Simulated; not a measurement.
# PrMn2Si2, PBE: a self-consistent calculation at fixed positions

Program: an electronic-structure code (development build), plane waves with its own PAW datasets. The cell matches entry 1008544 of the Crystallography Open Database, at 0.999 times its volume per atom.

## Input

Lengths are in Å, energies in eV and positions fractional. Keys for the starting density, mixing and convergence are left out.

```yaml
crystal:
  lattice:
    - [-2.00961267, 2.00961267, 5.27298368]
    - [2.00961267, -2.00961267, 5.27298368]
    - [2.00961267, 2.00961267, -5.27298368]
  atoms:
    - { symbol: Pr, position: [0.0, 0.0, 0.0] }
    - { symbol: Mn, position: [0.75, 0.25, 0.5] }
    - { symbol: Mn, position: [0.25, 0.75, 0.5] }
    - { symbol: Si, position: [0.3799, 0.3799, 0.0] }
    - { symbol: Si, position: [0.6201, 0.6201, 0.0] }
kpoints:
  mp_grid: { grid: [5, 5, 6], shift: [0.5, 0.5, 0.0] }
magnetization:
  spin_polarized: true
scf:
  occupations: { method: cold, width: 0.038 }
hamiltonian:
  pseudopotentials: { kind: paw }
  xc: pbe
basis:
  ecutwfc: 420
```

## Result

- Free energy: -16006.5586 eV per cell, -3201.3117 eV per atom (its zero depends on the PAW datasets)
- Energy extrapolated to zero smearing: -16006.5586 eV per cell
- Valence electrons: 51
- k-points at the start of the run: 48
- Spin: collinear
- Total spin moment of the cell: about 1.8 μB

Electrons near each atom are the smooth valence density's integral over a sphere (radii in Å: Pr 1.40, Mn 1.40, Si 1.40). The spheres may overlap, only waves up to 11 Å⁻¹ are summed, and the values aren't ionic charges. The spin moments are the program's own, from other spheres that don't overlap.

| Atom | Electrons | Spin moment, μB |
|---|---|---|
| Pr 1 | 10.46 | -2.05 |
| Mn 2 | 14.63 | 2.02 |
| Mn 3 | 14.63 | 2.02 |
| Si 4 | 3.65 | -0.08 |
| Si 5 | 3.65 | -0.08 |

Long-wave Fourier components of the smooth valence density, as its integral over the cell times exp(-iG·r), in electrons:

| h k l | d, Å | Re | Im |
|---|---|---|---|
| 1 1 -1 | 5.273 | -16.5 | 0.00 |
| 0 1 0 | 3.756 | 4.75 | 0.00 |
| 0 1 -1 | 3.756 | 4.75 | 0.00 |
| 1 0 0 | 3.756 | 4.75 | 0.00 |
| 1 0 -1 | 3.756 | 4.75 | 0.00 |
| 0 0 1 | 2.842 | -13.1 | 0.00 |
| 1 -1 0 | 2.842 | -13.1 | 0.00 |
| 1 2 -2 | 2.646 | 5.49 | 0.00 |
| 1 2 -1 | 2.646 | 5.49 | 0.00 |
| 2 1 -2 | 2.646 | 5.49 | 0.00 |
| 2 1 -1 | 2.646 | 5.49 | 0.00 |
| 2 2 -2 | 2.636 | 22.0 | 0.00 |
| 0 2 -1 | 2.502 | 22.4 | 0.00 |
| 1 1 0 | 2.502 | 22.4 | 0.00 |

This state isn't known to be the ground state. An open f shell has many self-consistent states, and a run often ends in a higher one.
